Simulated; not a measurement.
# O6NiPt2H6, r2SCAN: a self-consistent calculation at fixed positions

Program: an electronic-structure code (development build), plane waves with its own PAW datasets. The cell is a known structure type with other elements put in, then strained and with its atoms displaced. It was generated, and needn't be a real material.

## Input

Lengths are in Å, energies in eV and positions fractional. Keys for the starting density, mixing and convergence are left out.

```yaml
crystal:
  lattice:
    - [2.809091, 4.880513, 0.004979]
    - [-2.837371, 4.896841, -0.013926]
    - [0.015417, -0.004212, 4.593165]
  atoms:
    - { symbol: O, position: [0.302384, 0.728513, 0.260124] }
    - { symbol: O, position: [0.95651, 0.303393, 0.26115] }
    - { symbol: O, position: [0.720483, 0.980649, 0.251972] }
    - { symbol: O, position: [0.71175, 0.282464, 0.744414] }
    - { symbol: O, position: [0.011504, 0.710478, 0.739413] }
    - { symbol: O, position: [0.274375, 0.014022, 0.733549] }
    - { symbol: Ni, position: [0.004022, 0.988125, 0.0011] }
    - { symbol: Pt, position: [0.332215, 0.336337, 0.003929] }
    - { symbol: Pt, position: [0.669755, 0.662515, 0.997382] }
    - { symbol: H, position: [0.333135, 0.816235, 0.409559] }
    - { symbol: H, position: [0.857909, 0.347532, 0.404861] }
    - { symbol: H, position: [0.804527, 0.852533, 0.402702] }
    - { symbol: H, position: [0.664336, 0.196324, 0.593638] }
    - { symbol: H, position: [0.138389, 0.669226, 0.600397] }
    - { symbol: H, position: [0.179485, 0.142668, 0.588808] }
kpoints:
  mp_grid: { grid: [4, 4, 4], shift: [0.0, 0.0, 0.5] }
magnetization:
  spin_polarized: false
scf:
  occupations: { method: gaussian, width: 0.1508 }
  lower_state_search: "off"
hamiltonian:
  pseudopotentials: { kind: paw }
  xc: r2scan
basis:
  ecutwfc: 500
```

## Result

- Free energy: -34414.3153 eV per cell, -2294.2877 eV per atom (its zero depends on the PAW datasets)
- Energy extrapolated to zero smearing: -34414.2417 eV per cell
- Valence electrons: 96
- k-points at the start of the run: 32
- Spin: not polarised

Electrons near each atom are the smooth valence density's integral over a sphere (radii in Å: O 0.95, Ni 1.38, Pt 1.40, H 0.66). The spheres may overlap, only waves up to 11 Å⁻¹ are summed, and the values aren't ionic charges.

| Atom | Electrons |
|---|---|
| O 1 | 5.88 |
| O 2 | 5.98 |
| O 3 | 5.85 |
| O 4 | 5.83 |
| O 5 | 5.90 |
| O 6 | 5.85 |
| Ni 7 | 18.00 |
| Pt 8 | 16.61 |
| Pt 9 | 16.65 |
| H 10 | 1.23 |
| H 11 | 1.56 |
| H 12 | 1.12 |
| H 13 | 1.08 |
| H 14 | 1.27 |
| H 15 | 1.15 |

Long-wave Fourier components of the smooth valence density, as its integral over the cell times exp(-iG·r), in electrons:

| h k l | d, Å | Re | Im |
|---|---|---|---|
| 0 1 0 | 4.902 | 7.10 | 1.48 |
| 1 1 0 | 4.889 | 8.60 | -0.30 |
| 1 0 0 | 4.877 | 8.08 | 0.85 |
| 0 0 1 | 4.593 | 38.6 | -0.26 |
| 0 1 -1 | 3.363 | -0.37 | 0.85 |
| 1 0 1 | 3.352 | 3.65 | 0.84 |
| 1 1 -1 | 3.350 | 3.32 | 1.44 |
| 1 1 1 | 3.344 | 0.18 | 1.26 |
| 0 1 1 | 3.341 | 2.41 | 0.94 |
| 1 0 -1 | 3.336 | -0.36 | -0.51 |
| 1 2 0 | 2.830 | 21.1 | 1.39 |
| 1 -1 0 | 2.823 | 20.5 | -2.04 |
| 2 1 0 | 2.816 | 22.0 | 0.13 |
| 0 2 0 | 2.451 | -3.42 | 3.18 |

This state isn't known to be the ground state.
